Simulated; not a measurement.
# CrS2Na, a composed functional: a self-consistent calculation at fixed positions

Program: an electronic-structure code (development build), plane waves with its own PAW datasets. The cell is a known structure type with other elements put in, at an estimated volume. It was generated, and needn't be a real material.

## Input

Lengths are in Å, energies in eV and positions fractional. Keys for the starting density, mixing and convergence are left out.

```yaml
crystal:
  lattice:
    - [1.64876352, 2.85574108, 0.0]
    - [-1.64876352, 2.85574108, 0.0]
    - [0.0, -1.90382408, 6.90516613]
  atoms:
    - { symbol: Cr, position: [0.0, 0.0, 0.0], spin: 3.0 }
    - { symbol: S, position: [0.61, 0.61, 0.83] }
    - { symbol: Na, position: [0.83, 0.83, 0.49] }
    - { symbol: S, position: [0.4, 0.4, 0.2] }
kpoints:
  mp_grid: { grid: [6, 6, 3], shift: [0, 0, 0] }
magnetization:
  spin_polarized: true
scf:
  occupations: { method: fermi_dirac }
hamiltonian:
  pseudopotentials: { kind: paw }
  xc:
    exchange: pbe
    correlation: pbe
    exx: { coeff: 0.121, omega: 0.201 }
basis:
  ecutwfc: 420
```

## Result

- Free energy: -6671.7425 eV per cell, -1667.9356 eV per atom (its zero depends on the PAW datasets)
- Energy extrapolated to zero smearing: -6671.7423 eV per cell
- Valence electrons: 35
- k-points at the start of the run: 34
- Spin: collinear
- Total spin moment of the cell: about 3.0 μB

Electrons near each atom are the smooth valence density's integral over a sphere (radii in Å: Cr 1.40, S 1.32, Na 1.40). The spheres may overlap, only waves up to 11 Å⁻¹ are summed, and the values aren't ionic charges. The spin moments are the program's own, from other spheres that don't overlap.

| Atom | Electrons | Spin moment, μB |
|---|---|---|
| Cr 1 | 13.96 | 2.53 |
| S 2 | 5.68 | -0.02 |
| Na 3 | 8.32 | 0.01 |
| S 4 | 5.58 | 0.00 |

Long-wave Fourier components of the smooth valence density, as the integral over the cell of the density times exp(-iG·r), in electrons:

| h k l | d, Å | Re | Im |
|---|---|---|---|
| 0 0 1 | 6.905 | 8.65 | -0.94 |
| 0 0 2 | 3.453 | 12.6 | 1.75 |
| 1 0 0 | 2.829 | 8.30 | 5.85 |
| 0 1 0 | 2.829 | 8.30 | 5.85 |
| 1 1 -1 | 2.829 | 8.30 | -5.85 |
| 1 0 -1 | 2.753 | 6.59 | -5.37 |
| 0 1 -1 | 2.753 | 6.59 | -5.37 |
| 1 1 0 | 2.753 | 6.59 | 5.37 |
| 1 0 1 | 2.501 | 2.45 | -5.16 |
| 1 1 -2 | 2.501 | 2.45 | 5.16 |
| 0 1 1 | 2.501 | 2.45 | -5.16 |
| 1 0 -2 | 2.351 | 14.2 | 5.28 |
| 0 1 -2 | 2.351 | 14.2 | 5.28 |
| 1 1 1 | 2.351 | 14.2 | -5.28 |

This state isn't known to be the ground state. A hybrid can settle in a wrong state on a partly filled d or f shell, so these values are doubtful.
